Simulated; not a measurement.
# O6W2, r2SCAN with spin-orbit coupling: a self-consistent calculation at fixed positions

Program: an electronic-structure code (development build), plane waves with its own PAW datasets. The cell is strained, with displaced atoms. It was generated, and needn't be a real material.

## Input

Lengths are in Å, energies in eV and positions fractional. Keys for the starting density, mixing and convergence are left out.

```yaml
crystal:
  lattice:
    - [5.67832949, -3.109e-05, -0.01038146]
    - [-3.109e-05, 5.74000635, 0.00397091]
    - [-0.00699507, 0.00267561, 3.81788654]
  atoms:
    - { symbol: O, position: [0.24896191, 0.24632668, 0.47347081] }
    - { symbol: O, position: [0.74987642, 0.75069884, 0.5285958] }
    - { symbol: W, position: [0.252493, 0.24728331, 0.92802625] }
    - { symbol: W, position: [0.75369602, 0.74814444, 0.07654706] }
    - { symbol: O, position: [0.99229862, 0.00129931, 0.99537634] }
    - { symbol: O, position: [0.50285626, 0.9958226, 0.99158129] }
    - { symbol: O, position: [0.49989572, 0.50282969, 0.99131984] }
    - { symbol: O, position: [0.00309391, 0.49249498, 0.99781112] }
kpoints:
  mp_grid: { grid: [3, 3, 5], shift: [0.0, 0.0, 0.0] }
magnetization:
  noncollinear: true
  spin_orbit: true
scf:
  occupations: { method: gaussian, width: 0.0174 }
hamiltonian:
  pseudopotentials: { kind: paw_fr }
  xc: r2scan
basis:
  ecutwfc: 500
```

## Result

- Free energy: -24157.9282 eV per cell, -3019.7410 eV per atom (its zero depends on the PAW datasets)
- Energy extrapolated to zero smearing: -24157.9282 eV per cell
- Valence electrons: 64
- k-points at the start of the run: 23
- Spin: spinor wavefunctions, with every site's spin moment under 0.01 μB

Electrons near each atom are the smooth valence density's integral over a sphere (radii in Å: O 0.95, W 1.40). The spheres may overlap, only waves up to 11 Å⁻¹ are summed, and the values aren't ionic charges.

| Atom | Electrons |
|---|---|
| O 1 | 5.86 |
| O 2 | 5.86 |
| W 3 | 12.91 |
| W 4 | 12.95 |
| O 5 | 5.67 |
| O 6 | 5.66 |
| O 7 | 5.66 |
| O 8 | 5.66 |

Long-wave Fourier components of the smooth valence density, as the integral over the cell of the density times exp(-iG·r), in electrons:

| h k l | d, Å | Re | Im |
|---|---|---|---|
| 0 1 0 | 5.740 | 0.22 | -0.07 |
| 1 0 0 | 5.678 | 0.10 | 0.26 |
| 1 -1 0 | 4.037 | 28.3 | 0.30 |
| 1 1 0 | 4.037 | -28.3 | -0.10 |
| 0 0 1 | 3.818 | 25.8 | 0.60 |
| 0 1 1 | 3.181 | 5.10 | 0.01 |
| 0 1 -1 | 3.177 | -5.27 | -0.27 |
| 1 0 -1 | 3.174 | -5.15 | 0.56 |
| 1 0 1 | 3.163 | 5.19 | -0.30 |
| 0 2 0 | 2.870 | -4.67 | -0.12 |
| 2 0 0 | 2.839 | -4.59 | 0.56 |
| 1 -1 -1 | 2.779 | 3.14 | 0.50 |
| 1 1 -1 | 2.776 | -3.11 | -0.06 |
| 1 1 1 | 2.772 | -3.06 | 0.30 |

This state isn't known to be the ground state.
